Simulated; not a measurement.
# F12Yb4, PBE: a self-consistent calculation at fixed positions

Program: an electronic-structure code (development build), plane waves with its own PAW datasets. The cell matches entry 1532778 of the Crystallography Open Database, at 1.017 times its volume per atom.

## Input

Lengths are in Å, energies in eV and positions fractional. Keys for the starting density, mixing and convergence are left out.

```yaml
crystal:
  lattice:
    - [6.25279, 0.0, 0.0]
    - [0.0, 6.822962, 0.0]
    - [0.0, 0.0, 4.455792]
  atoms:
    - { symbol: F, position: [0.0269, 0.25, 0.901] }
    - { symbol: F, position: [0.4731, 0.75, 0.401] }
    - { symbol: F, position: [0.5269, 0.25, 0.599] }
    - { symbol: F, position: [0.9731, 0.75, 0.099] }
    - { symbol: F, position: [0.1646, 0.0633, 0.3675] }
    - { symbol: F, position: [0.3354, 0.9367, 0.8675] }
    - { symbol: F, position: [0.6646, 0.4367, 0.1325] }
    - { symbol: F, position: [0.8354, 0.5633, 0.6325] }
    - { symbol: F, position: [0.8354, 0.9367, 0.6325] }
    - { symbol: F, position: [0.6646, 0.0633, 0.1325] }
    - { symbol: F, position: [0.3354, 0.5633, 0.8675] }
    - { symbol: F, position: [0.1646, 0.4367, 0.3675] }
    - { symbol: Yb, position: [0.36724, 0.25, 0.05376] }
    - { symbol: Yb, position: [0.13276, 0.75, 0.55376] }
    - { symbol: Yb, position: [0.86724, 0.25, 0.44624] }
    - { symbol: Yb, position: [0.63276, 0.75, 0.94624] }
kpoints:
  mp_grid: { grid: [3, 3, 4], shift: [0.5, 0.5, 0.5] }
magnetization:
  spin_polarized: false
scf:
  occupations: { method: fermi_dirac }
  lower_state_search: "off"
hamiltonian:
  pseudopotentials: { kind: paw }
  xc: pbe
basis:
  ecutwfc: 420
```

## Result

- Free energy: -64904.3530 eV per cell, -4056.5221 eV per atom (its zero depends on the PAW datasets)
- Energy extrapolated to zero smearing: -64903.7026 eV per cell
- Valence electrons: 180
- k-points at the start of the run: 8
- Spin: not polarised

Electrons near each atom are the smooth valence density's integral over a sphere (radii in Å: F 0.96, Yb 1.40). The spheres may overlap, only waves up to 11 Å⁻¹ are summed, and the values aren't ionic charges.

| Atom | Electrons |
|---|---|
| F 1 | 6.73 |
| F 2 | 6.73 |
| F 3 | 6.73 |
| F 4 | 6.73 |
| F 5 | 6.75 |
| F 6 | 6.75 |
| F 7 | 6.75 |
| F 8 | 6.75 |
| F 9 | 6.75 |
| F 10 | 6.75 |
| F 11 | 6.75 |
| F 12 | 6.75 |
| Yb 13 | 21.93 |
| Yb 14 | 21.93 |
| Yb 15 | 21.93 |
| Yb 16 | 21.93 |

Long-wave Fourier components of the smooth valence density, as its integral over the cell times exp(-iG·r), in electrons:

| h k l | d, Å | Re | Im |
|---|---|---|---|
| 0 1 1 | 3.731 | -23.8 | 0.00 |
| 0 1 -1 | 3.731 | 23.8 | 0.00 |
| 1 0 1 | 3.629 | -42.7 | 0.00 |
| 1 0 -1 | 3.629 | -42.7 | 0.00 |
| 0 2 0 | 3.412 | -60.2 | 0.00 |
| 1 1 1 | 3.204 | -40.1 | 0.00 |
| 1 1 -1 | 3.204 | -40.1 | 0.00 |
| 1 -1 1 | 3.204 | 40.1 | 0.00 |
| 1 -1 -1 | 3.204 | 40.1 | 0.00 |
| 2 0 0 | 3.126 | -6.64 | 0.00 |
| 2 1 0 | 2.842 | 40.9 | 0.00 |
| 2 -1 0 | 2.842 | -40.9 | 0.00 |
| 2 0 1 | 2.559 | -2.81 | 0.00 |
| 2 0 -1 | 2.559 | 2.81 | 0.00 |

This state isn't known to be the ground state.
